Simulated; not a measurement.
# Ca4Sr4Ga4, r2SCAN: a self-consistent calculation at fixed positions

Program: an electronic-structure code (development build), plane waves with its own PAW datasets. The cell is a known structure type with other elements put in, then strained and with its atoms displaced. It was generated, and needn't be a real material.

## Input

Lengths are in Å, energies in eV and positions fractional. Keys for the starting density, mixing and convergence are left out.

```yaml
crystal:
  lattice:
    - [8.371532, -0.055333, 0.253636]
    - [-0.033708, 5.051741, -0.163623]
    - [0.28673, -0.30364, 9.356027]
  atoms:
    - { symbol: Ca, position: [0.200466, 0.311489, 0.053579] }
    - { symbol: Ca, position: [0.311358, 0.913649, 0.619668] }
    - { symbol: Ca, position: [0.64273, 0.314757, 0.438171] }
    - { symbol: Ca, position: [0.831807, 0.807556, 0.936155] }
    - { symbol: Sr, position: [0.983614, 0.211144, 0.674884] }
    - { symbol: Sr, position: [0.484757, 0.785201, 0.193527] }
    - { symbol: Sr, position: [0.507579, 0.261581, 0.829739] }
    - { symbol: Sr, position: [0.97908, 0.805037, 0.300316] }
    - { symbol: Ga, position: [0.257656, 0.188888, 0.340532] }
    - { symbol: Ga, position: [0.228959, 0.725142, 0.9758] }
    - { symbol: Ga, position: [0.757866, 0.253744, 0.103417] }
    - { symbol: Ga, position: [0.747565, 0.760626, 0.578725] }
kpoints:
  mp_grid: { grid: [2, 4, 2], shift: [0.0, 0.5, 0.0] }
magnetization:
  spin_polarized: false
scf:
  occupations: { method: methfessel_paxton, width: 0.0461 }
  lower_state_search: "off"
hamiltonian:
  pseudopotentials: { kind: paw }
  xc: r2scan
basis:
  ecutwfc: 500
```

## Result

- Free energy: -36667.6743 eV per cell, -3055.6395 eV per atom (its zero depends on the PAW datasets)
- Energy extrapolated to zero smearing: -36667.6745 eV per cell
- Valence electrons: 132
- k-points at the start of the run: 8
- Spin: not polarised

Electrons near each atom are the smooth valence density's integral over a sphere (radii in Å: Ca 1.40, Sr 1.40, Ga 1.40). The spheres may overlap, only waves up to 11 Å⁻¹ are summed, and the values aren't ionic charges.

| Atom | Electrons |
|---|---|
| Ca 1 | 8.70 |
| Ca 2 | 8.39 |
| Ca 3 | 8.42 |
| Ca 4 | 8.41 |
| Sr 5 | 8.03 |
| Sr 6 | 8.05 |
| Sr 7 | 8.02 |
| Sr 8 | 8.02 |
| Ga 9 | 11.91 |
| Ga 10 | 12.13 |
| Ga 11 | 11.91 |
| Ga 12 | 11.95 |

Long-wave Fourier components of the smooth valence density, as its integral over the cell times exp(-iG·r), in electrons:

| h k l | d, Å | Re | Im |
|---|---|---|---|
| 0 0 1 | 9.329 | 7.10 | -8.04 |
| 1 0 0 | 8.360 | -0.42 | -0.28 |
| 1 0 1 | 6.421 | -2.02 | -7.53 |
| 1 0 -1 | 6.047 | 8.40 | -9.12 |
| 0 1 0 | 5.044 | 11.5 | -2.66 |
| 0 0 2 | 4.664 | 13.5 | -8.27 |
| 0 1 -1 | 4.561 | 0.31 | -0.26 |
| 1 -1 0 | 4.338 | 4.48 | -9.77 |
| 0 1 1 | 4.322 | -16.5 | 2.55 |
| 1 1 0 | 4.299 | -0.03 | 0.48 |
| 1 0 2 | 4.182 | 14.6 | 2.58 |
| 2 0 0 | 4.180 | -33.6 | 2.36 |
| 1 -1 1 | 4.071 | -18.4 | 12.2 |
| 1 0 -2 | 3.973 | -10.9 | 6.87 |

This state isn't known to be the ground state.
